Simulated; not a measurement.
# Rb2NaCrF6, r2SCAN: a self-consistent calculation at fixed positions

Program: an electronic-structure code (development build), plane waves with its own PAW datasets. The cell is strained, with displaced atoms. It was generated, and needn't be a real material.

## Input

Lengths are in Å, energies in eV and positions fractional. Keys for the starting density, mixing and convergence are left out.

```yaml
crystal:
  lattice:
    - [-0.000626, 4.12006, 4.120039]
    - [4.119818, 5.8e-05, 4.119355]
    - [4.120865, 4.120423, -0.00099]
  atoms:
    - { symbol: Rb, position: [0.252759, 0.251309, 0.22919] }
    - { symbol: Rb, position: [0.749929, 0.749186, 0.745721] }
    - { symbol: Na, position: [0.490612, 0.511203, 0.484883] }
    - { symbol: Cr, position: [0.01116, 0.005412, 0.98158] }
    - { symbol: F, position: [0.766739, 0.229497, 0.24435] }
    - { symbol: F, position: [0.24036, 0.764653, 0.235083] }
    - { symbol: F, position: [0.228312, 0.770519, 0.77335] }
    - { symbol: F, position: [0.75948, 0.238596, 0.787387] }
    - { symbol: F, position: [0.205887, 0.261295, 0.755525] }
    - { symbol: F, position: [0.770737, 0.766963, 0.23408] }
kpoints:
  mp_grid: { grid: [4, 4, 4], shift: [0.0, 0.0, 0.0] }
magnetization:
  spin_polarized: false
scf:
  occupations: { method: gaussian, width: 0.0691 }
  lower_state_search: "off"
hamiltonian:
  pseudopotentials: { kind: paw }
  xc: r2scan
basis:
  ecutwfc: 500
```

## Result

- Free energy: -16296.5537 eV per cell, -1629.6554 eV per atom (its zero depends on the PAW datasets)
- Energy extrapolated to zero smearing: -16296.5045 eV per cell
- Valence electrons: 83
- k-points at the start of the run: 36
- Spin: not polarised

Electrons near each atom are the smooth valence density's integral over a sphere (radii in Å: Rb 1.40, Na 1.40, Cr 1.40, F 0.96). The spheres may overlap, only waves up to 11 Å⁻¹ are summed, and the values aren't ionic charges.

| Atom | Electrons |
|---|---|
| Rb 1 | 7.49 |
| Rb 2 | 7.49 |
| Na 3 | 8.64 |
| Cr 4 | 14.41 |
| F 5 | 6.75 |
| F 6 | 6.76 |
| F 7 | 6.78 |
| F 8 | 6.77 |
| F 9 | 6.77 |
| F 10 | 6.75 |

Long-wave Fourier components of the smooth valence density, as the integral over the cell of the density times exp(-iG·r), in electrons:

| h k l | d, Å | Re | Im |
|---|---|---|---|
| 0 0 1 | 4.759 | 8.47 | 0.34 |
| 1 0 0 | 4.758 | 8.51 | -0.98 |
| 1 1 1 | 4.757 | 8.36 | -0.76 |
| 0 1 0 | 4.757 | 6.57 | 0.14 |
| 0 1 1 | 4.121 | 19.5 | -0.84 |
| 1 0 1 | 4.120 | 19.3 | 2.50 |
| 1 1 0 | 4.120 | 19.5 | -0.83 |
| 1 0 -1 | 2.914 | 13.2 | -3.04 |
| 1 1 2 | 2.914 | 13.3 | 6.65 |
| 0 1 -1 | 2.913 | 13.0 | -1.81 |
| 1 -1 0 | 2.913 | 12.9 | 1.92 |
| 2 1 1 | 2.913 | 13.7 | 0.56 |
| 1 2 1 | 2.913 | 13.2 | 0.64 |
| 0 1 2 | 2.485 | 1.77 | 0.72 |

This state isn't known to be the ground state. Spin polarisation was switched off, and a magnetic state may lie much lower.
